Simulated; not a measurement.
# F6PdCs2, PBE: a self-consistent calculation at fixed positions

Program: an electronic-structure code (development build), plane waves with its own PAW datasets. The cell is strained, with displaced atoms. It was generated, and needn't be a real material.

## Input

Lengths are in Å, energies in eV and positions fractional. Keys for the starting density, mixing and convergence are left out.

```yaml
crystal:
  lattice:
    - [0.177985, 4.606016, 4.34473]
    - [4.642351, 0.141088, 4.381628]
    - [4.748174, 4.748737, 0.035265]
  atoms:
    - { symbol: F, position: [0.801045, 0.208263, 0.194973] }
    - { symbol: F, position: [0.18868, 0.803673, 0.217495] }
    - { symbol: F, position: [0.245647, 0.747831, 0.77994] }
    - { symbol: F, position: [0.790168, 0.218393, 0.774659] }
    - { symbol: F, position: [0.18463, 0.211681, 0.803968] }
    - { symbol: F, position: [0.777843, 0.790764, 0.198949] }
    - { symbol: Pd, position: [0.003706, 0.997723, 0.00601] }
    - { symbol: Cs, position: [0.236849, 0.260651, 0.263181] }
    - { symbol: Cs, position: [0.743592, 0.768406, 0.725466] }
kpoints:
  mp_grid: { grid: [4, 4, 4], shift: [0.5, 0.5, 0.0] }
magnetization:
  spin_polarized: false
scf:
  occupations: { method: fermi_dirac }
  lower_state_search: "off"
hamiltonian:
  pseudopotentials: { kind: paw }
  xc: pbe
basis:
  ecutwfc: 420
```

## Result

- Free energy: -23165.8135 eV per cell, -2573.9793 eV per atom (its zero depends on the PAW datasets)
- Energy extrapolated to zero smearing: -23165.8132 eV per cell
- Valence electrons: 78
- k-points at the start of the run: 32
- Spin: not polarised

Electrons near each atom are the smooth valence density's integral over a sphere (radii in Å: F 0.96, Pd 1.40, Cs 1.40). The spheres may overlap, only waves up to 11 Å⁻¹ are summed, and the values aren't ionic charges.

| Atom | Electrons |
|---|---|
| F 1 | 6.71 |
| F 2 | 6.72 |
| F 3 | 6.60 |
| F 4 | 6.63 |
| F 5 | 6.83 |
| F 6 | 6.71 |
| Pd 7 | 18.61 |
| Cs 8 | 6.70 |
| Cs 9 | 6.70 |

Long-wave Fourier components of the smooth valence density, as its integral over the cell times exp(-iG·r), in electrons:

| h k l | d, Å | Re | Im |
|---|---|---|---|
| 1 1 1 | 5.342 | 24.5 | 0.03 |
| 0 0 1 | 5.285 | 23.6 | -0.24 |
| 0 1 0 | 5.137 | 23.4 | 0.22 |
| 1 0 0 | 5.079 | 25.1 | 0.08 |
| 1 0 1 | 4.600 | 17.8 | -2.41 |
| 0 1 1 | 4.599 | 17.4 | -3.05 |
| 1 1 0 | 4.345 | 18.2 | -1.14 |
| 1 1 2 | 3.357 | 10.1 | -1.68 |
| 1 2 1 | 3.184 | 9.28 | -4.63 |
| 0 1 -1 | 3.161 | 9.82 | 1.39 |
| 2 1 1 | 3.157 | 10.3 | -4.21 |
| 1 -1 0 | 3.157 | 9.85 | 3.72 |
| 1 0 -1 | 3.133 | 10.3 | 1.91 |
| 1 2 2 | 2.819 | 6.96 | -2.33 |

This state isn't known to be the ground state.
